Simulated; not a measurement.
# PdTe2, r2SCAN: a self-consistent calculation at fixed positions

Program: an electronic-structure code (development build), plane waves with its own PAW datasets. The cell is a known structure type with other elements put in, at an estimated volume. It was generated, and needn't be a real material.

## Input

Lengths are in Å, energies in eV and positions fractional. Keys for the starting density, mixing and convergence are left out.

```yaml
crystal:
  lattice:
    - [3.967136, 0.0, 0.0]
    - [-1.983568, 3.435641, 0.0]
    - [0.0, 0.0, 5.493424]
  atoms:
    - { symbol: Pd, position: [0.0, 0.0, 0.0] }
    - { symbol: Te, position: [0.3333, 0.6667, 0.25] }
    - { symbol: Te, position: [0.6667, 0.3333, 0.75] }
kpoints:
  mp_grid: { grid: [5, 5, 4], shift: [0.0, 0.0, 0.0] }
magnetization:
  spin_polarized: false
scf:
  occupations: { method: methfessel_paxton, width: 0.015 }
  lower_state_search: "off"
hamiltonian:
  pseudopotentials: { kind: paw }
  xc: r2scan
basis:
  ecutwfc: 500
```

## Result

- Free energy: -20976.3282 eV per cell, -6992.1094 eV per atom (its zero depends on the PAW datasets)
- Energy extrapolated to zero smearing: -20976.3281 eV per cell
- Valence electrons: 50
- k-points at the start of the run: 33
- Spin: not polarised

Electrons near each atom are the smooth valence density's integral over a sphere (radii in Å: Pd 1.40, Te 1.40). The spheres may overlap, only waves up to 11 Å⁻¹ are summed, and the values aren't ionic charges.

| Atom | Electrons |
|---|---|
| Pd 1 | 17.51 |
| Te 2 | 14.09 |
| Te 3 | 14.09 |

Long-wave Fourier components of the smooth valence density, as its integral over the cell times exp(-iG·r), in electrons:

| h k l | d, Å | Re | Im |
|---|---|---|---|
| 0 0 1 | 5.493 | 15.6 | 0.00 |
| 1 0 0 | 3.436 | 2.41 | 0.00 |
| 0 1 0 | 3.436 | 2.41 | 0.00 |
| 1 -1 0 | 3.436 | 2.40 | 0.00 |
| 1 0 1 | 2.913 | -4.44 | 0.00 |
| 1 0 -1 | 2.913 | 27.1 | 0.00 |
| 0 1 1 | 2.913 | 27.1 | 0.00 |
| 0 1 -1 | 2.913 | -4.44 | 0.00 |
| 1 -1 1 | 2.913 | 27.1 | 0.00 |
| 1 -1 -1 | 2.913 | -4.43 | 0.00 |
| 0 0 2 | 2.747 | -6.46 | 0.00 |
| 1 0 2 | 2.145 | 14.7 | 0.00 |
| 1 0 -2 | 2.145 | 14.7 | 0.00 |
| 0 1 2 | 2.145 | 14.7 | 0.00 |

This state isn't known to be the ground state.
